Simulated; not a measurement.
# O3TiLa, r2SCAN with spin-orbit coupling: a self-consistent calculation at fixed positions

Program: an electronic-structure code (development build), plane waves with its own PAW datasets. The cell is strained, with displaced atoms. It was generated, and needn't be a real material.

## Input

Lengths are in Å, energies in eV and positions fractional. Keys for the starting density, mixing and convergence are left out.

```yaml
crystal:
  lattice:
    - [3.887073, -0.000595, 0.000548]
    - [-0.000595, 3.89253, 0.001468]
    - [0.000548, 0.001468, 3.898133]
  atoms:
    - { symbol: O, position: [0.493595, 0.500563, 0.003196] }
    - { symbol: O, position: [0.972332, 0.532909, 0.498161] }
    - { symbol: O, position: [0.483102, 0.007305, 0.499689] }
    - { symbol: Ti, position: [0.504599, 0.482998, 0.482714], spin: 1, spin_axis: [0.00014, 0.00038, 1.0] }
    - { symbol: La, position: [0.003117, 0.00998, 0.995128] }
kpoints:
  mp_grid: { grid: [5, 5, 5], shift: [0.5, 0.0, 0.5] }
magnetization:
  noncollinear: true
  spin_orbit: true
scf:
  occupations: { method: fermi_dirac }
hamiltonian:
  pseudopotentials: { kind: paw_fr }
  xc: r2scan
basis:
  ecutwfc: 500
```

## Result

- Free energy: -10469.1979 eV per cell, -2093.8396 eV per atom (its zero depends on the PAW datasets)
- Energy extrapolated to zero smearing: -10469.1630 eV per cell
- Valence electrons: 41
- k-points at the start of the run: 125
- Spin: spinor wavefunctions, with every site's spin moment under 0.01 μB

Electrons near each atom are the smooth valence density's integral over a sphere (radii in Å: O 0.95, Ti 1.40, La 1.40). The spheres may overlap, only waves up to 11 Å⁻¹ are summed, and the values aren't ionic charges.

| Atom | Electrons |
|---|---|
| O 1 | 5.81 |
| O 2 | 5.81 |
| O 3 | 5.81 |
| Ti 4 | 12.46 |
| La 5 | 8.15 |

Long-wave Fourier components of the smooth valence density, as its integral over the cell times exp(-iG·r), in electrons:

| h k l | d, Å | Re | Im |
|---|---|---|---|
| 0 0 1 | 3.898 | -7.98 | -0.94 |
| 0 1 0 | 3.893 | -7.89 | -0.45 |
| 1 0 0 | 3.887 | -8.08 | 0.27 |
| 0 1 1 | 2.756 | 5.70 | 0.81 |
| 0 1 -1 | 2.753 | 5.81 | -1.13 |
| 1 0 1 | 2.753 | 5.94 | 0.16 |
| 1 0 -1 | 2.752 | 5.89 | -1.62 |
| 1 -1 0 | 2.751 | 6.21 | -2.85 |
| 1 1 0 | 2.750 | 5.89 | 0.29 |
| 1 -1 -1 | 2.248 | 7.12 | 3.45 |
| 1 1 1 | 2.248 | 7.33 | -0.94 |
| 1 -1 1 | 2.247 | 6.92 | 2.31 |
| 1 1 -1 | 2.246 | 7.21 | 0.19 |
| 0 0 2 | 1.949 | 14.6 | 1.03 |

This state isn't known to be the ground state.
